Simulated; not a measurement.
# YbBiAu, PBE: a self-consistent calculation at fixed positions

Program: an electronic-structure code (development build), plane waves with its own PAW datasets. The cell is strained, with displaced atoms. It was generated, and needn't be a real material.

## Input

Lengths are in Å, energies in eV and positions fractional. Keys for the starting density, mixing and convergence are left out.

```yaml
crystal:
  lattice:
    - [-0.079009, 3.582078, 3.686156]
    - [3.279314, 0.124791, 3.482356]
    - [3.335046, 3.434009, 0.06906]
  atoms:
    - { symbol: Yb, position: [0.202445, 0.210649, 0.295388] }
    - { symbol: Bi, position: [0.487414, 0.496003, 0.447985] }
    - { symbol: Au, position: [0.975421, 0.060628, 0.043766] }
kpoints:
  mp_grid: { grid: [4, 5, 5], shift: [0.5, 0.0, 0.5] }
magnetization:
  spin_polarized: false
scf:
  occupations: { method: gaussian, width: 0.0261 }
  lower_state_search: "off"
hamiltonian:
  pseudopotentials: { kind: paw }
  xc: pbe
basis:
  ecutwfc: 420
```

## Result

- Free energy: -39340.9973 eV per cell, -13113.6658 eV per atom (its zero depends on the PAW datasets)
- Energy extrapolated to zero smearing: -39340.9967 eV per cell
- Valence electrons: 58
- k-points at the start of the run: 50
- Spin: not polarised

Electrons near each atom are the smooth valence density's integral over a sphere (radii in Å: Yb 1.40, Bi 1.40, Au 1.40). The spheres may overlap, only waves up to 11 Å⁻¹ are summed, and the values aren't ionic charges.

| Atom | Electrons |
|---|---|
| Yb 1 | 22.28 |
| Bi 2 | 13.02 |
| Au 3 | 17.89 |

Long-wave Fourier components of the smooth valence density, as its integral over the cell times exp(-iG·r), in electrons:

| h k l | d, Å | Re | Im |
|---|---|---|---|
| 1 0 0 | 4.137 | 9.63 | -16.9 |
| 1 1 1 | 4.013 | -1.58 | 7.05 |
| 0 0 1 | 3.916 | -1.19 | -25.0 |
| 0 1 0 | 3.833 | 7.67 | -23.4 |
| 1 1 0 | 3.539 | 6.83 | -11.4 |
| 1 0 1 | 3.438 | 3.56 | 1.74 |
| 0 1 1 | 3.345 | 0.97 | -4.14 |
| 2 1 1 | 2.568 | 27.6 | 7.60 |
| 1 0 -1 | 2.479 | 26.9 | 10.5 |
| 1 -1 0 | 2.403 | 28.0 | 5.79 |
| 1 1 2 | 2.392 | 24.9 | -2.72 |
| 1 2 1 | 2.385 | 23.2 | 2.29 |
| 0 1 -1 | 2.376 | 26.7 | 4.43 |
| 2 1 0 | 2.191 | -6.69 | 7.10 |

This state isn't known to be the ground state.
